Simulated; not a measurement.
# Os2LuSi2, HSE06 with spin-orbit coupling: a self-consistent calculation at fixed positions

Program: an electronic-structure code (development build), plane waves with its own PAW datasets. The cell matches entry 1538244 of the Crystallography Open Database, at 0.998 times its volume per atom.

## Input

Lengths are in Å, energies in eV and positions fractional. Keys for the starting density, mixing and convergence are left out.

```yaml
crystal:
  lattice:
    - [0.0, 4.116531, 0.0]
    - [4.116531, 0.0, 0.0]
    - [2.058265, 2.058265, -4.783018]
  atoms:
    - { symbol: Os, position: [0.75, 0.25, 0.5] }
    - { symbol: Os, position: [0.25, 0.75, 0.5] }
    - { symbol: Lu, position: [0.0, 0.0, 0.0] }
    - { symbol: Si, position: [0.375, 0.375, 0.25] }
    - { symbol: Si, position: [0.625, 0.625, 0.75] }
kpoints:
  mp_grid: { grid: [3, 3, 2], shift: [0, 0, 0] }
magnetization:
  noncollinear: true
  spin_orbit: true
scf:
  occupations: { method: fermi_dirac, width: 0.0624 }
hamiltonian:
  pseudopotentials: { kind: paw_fr }
  xc: hse06
basis:
  ecutwfc: 420
```

## Result

The hybrid ran on the mesh above. Its free energy and density were then corrected to a 5×5×4 mesh, by adding the change that a PBE run showed between the two meshes.

- Free energy: -38799.0818 eV per cell, -7759.8164 eV per atom (its zero depends on the PAW datasets)
- Valence electrons: 65
- k-points at the start of the run: 8
- Spin: spinor wavefunctions, with every site's spin moment under 0.01 μB

Electrons near each atom are the smooth valence density's integral over a sphere (radii in Å: Os 1.40, Lu 1.40, Si 1.40). The spheres may overlap, only waves up to 11 Å⁻¹ are summed, and the values aren't ionic charges.

| Atom | Electrons |
|---|---|
| Os 1 | 15.23 |
| Os 2 | 15.23 |
| Lu 3 | 22.80 |
| Si 4 | 4.23 |
| Si 5 | 4.23 |

Long-wave Fourier components of the smooth valence density, as its integral over the cell times exp(-iG·r), in electrons:

| h k l | d, Å | Re | Im |
|---|---|---|---|
| 0 0 1 | 4.783 | -4.44 | 0.00 |
| 0 1 0 | 3.781 | 16.7 | 0.00 |
| 1 0 0 | 3.781 | 16.7 | 0.00 |
| 0 1 1 | 3.781 | 16.7 | 0.00 |
| 1 0 1 | 3.781 | 16.7 | 0.00 |
| 1 -1 0 | 2.911 | 1.19 | 0.00 |
| 1 1 1 | 2.911 | 1.17 | 0.00 |
| 0 1 -1 | 2.521 | 16.1 | 0.00 |
| 1 0 -1 | 2.521 | 16.1 | 0.00 |
| 0 1 2 | 2.521 | 16.1 | 0.00 |
| 1 0 2 | 2.521 | 16.1 | 0.00 |
| 1 1 0 | 2.487 | 29.6 | 0.00 |
| 1 -1 1 | 2.487 | 29.6 | 0.00 |
| 1 -1 -1 | 2.487 | 29.6 | 0.00 |

This state isn't known to be the ground state.
